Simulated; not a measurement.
# Ru2AlNb, HSE06 with spin-orbit coupling: a self-consistent calculation at fixed positions

Program: an electronic-structure code (development build), plane waves with its own PAW datasets. The cell matches entry 1523383 of the Crystallography Open Database, at 0.975 times its volume per atom.

## Input

Lengths are in Å, energies in eV and positions fractional. Keys for the starting density, mixing and convergence are left out.

```yaml
crystal:
  lattice:
    - [0.0, 3.042119, 3.042119]
    - [3.042119, 0.0, 3.042119]
    - [3.042119, 3.042119, 0.0]
  atoms:
    - { symbol: Ru, position: [0.25, 0.25, 0.25] }
    - { symbol: Ru, position: [0.75, 0.75, 0.75] }
    - { symbol: Al, position: [0.0, 0.0, 0.0] }
    - { symbol: Nb, position: [0.5, 0.5, 0.5] }
kpoints:
  mp_grid: { grid: [3, 3, 3], shift: [0, 0, 0] }
magnetization:
  noncollinear: true
  spin_orbit: true
scf:
  occupations: { method: cold, width: 0.0258 }
hamiltonian:
  pseudopotentials: { kind: paw_fr }
  xc: hse06
basis:
  ecutwfc: 420
```

## Result

The hybrid ran on the mesh above. Its free energy and density were then corrected to a 5×5×5 mesh, by adding the change that a PBE run showed between the two meshes.

- Free energy: -16853.4827 eV per cell, -4213.3707 eV per atom (its zero depends on the PAW datasets)
- Valence electrons: 48
- k-points at the start of the run: 4
- Spin: spinor wavefunctions, with every site's spin moment under 0.01 μB

Electrons near each atom are the smooth valence density's integral over a sphere (radii in Å: Ru 1.40, Al 1.40, Nb 1.40). The spheres may overlap, only waves up to 11 Å⁻¹ are summed, and the values aren't ionic charges.

| Atom | Electrons |
|---|---|
| Ru 1 | 15.51 |
| Ru 2 | 15.51 |
| Al 3 | 2.62 |
| Nb 4 | 11.61 |

Long-wave Fourier components of the smooth valence density, as its integral over the cell times exp(-iG·r), in electrons:

| h k l | d, Å | Re | Im |
|---|---|---|---|
| 0 0 1 | 3.513 | -6.96 | 0.00 |
| 0 1 0 | 3.513 | -6.96 | 0.00 |
| 1 0 0 | 3.513 | -6.96 | 0.00 |
| 1 1 1 | 3.513 | -6.96 | 0.00 |
| 0 1 1 | 3.042 | -12.2 | 0.00 |
| 1 0 1 | 3.042 | -12.2 | 0.00 |
| 1 1 0 | 3.042 | -12.2 | 0.00 |
| 0 1 -1 | 2.151 | 17.0 | 0.00 |
| 1 0 -1 | 2.151 | 17.0 | 0.00 |
| 1 1 2 | 2.151 | 17.0 | 0.00 |
| 1 2 1 | 2.151 | 17.0 | 0.00 |
| 1 -1 0 | 2.151 | 17.0 | 0.00 |
| 2 1 1 | 2.151 | 17.0 | 0.00 |
| 0 1 2 | 1.835 | -3.21 | 0.00 |

This state isn't known to be the ground state.
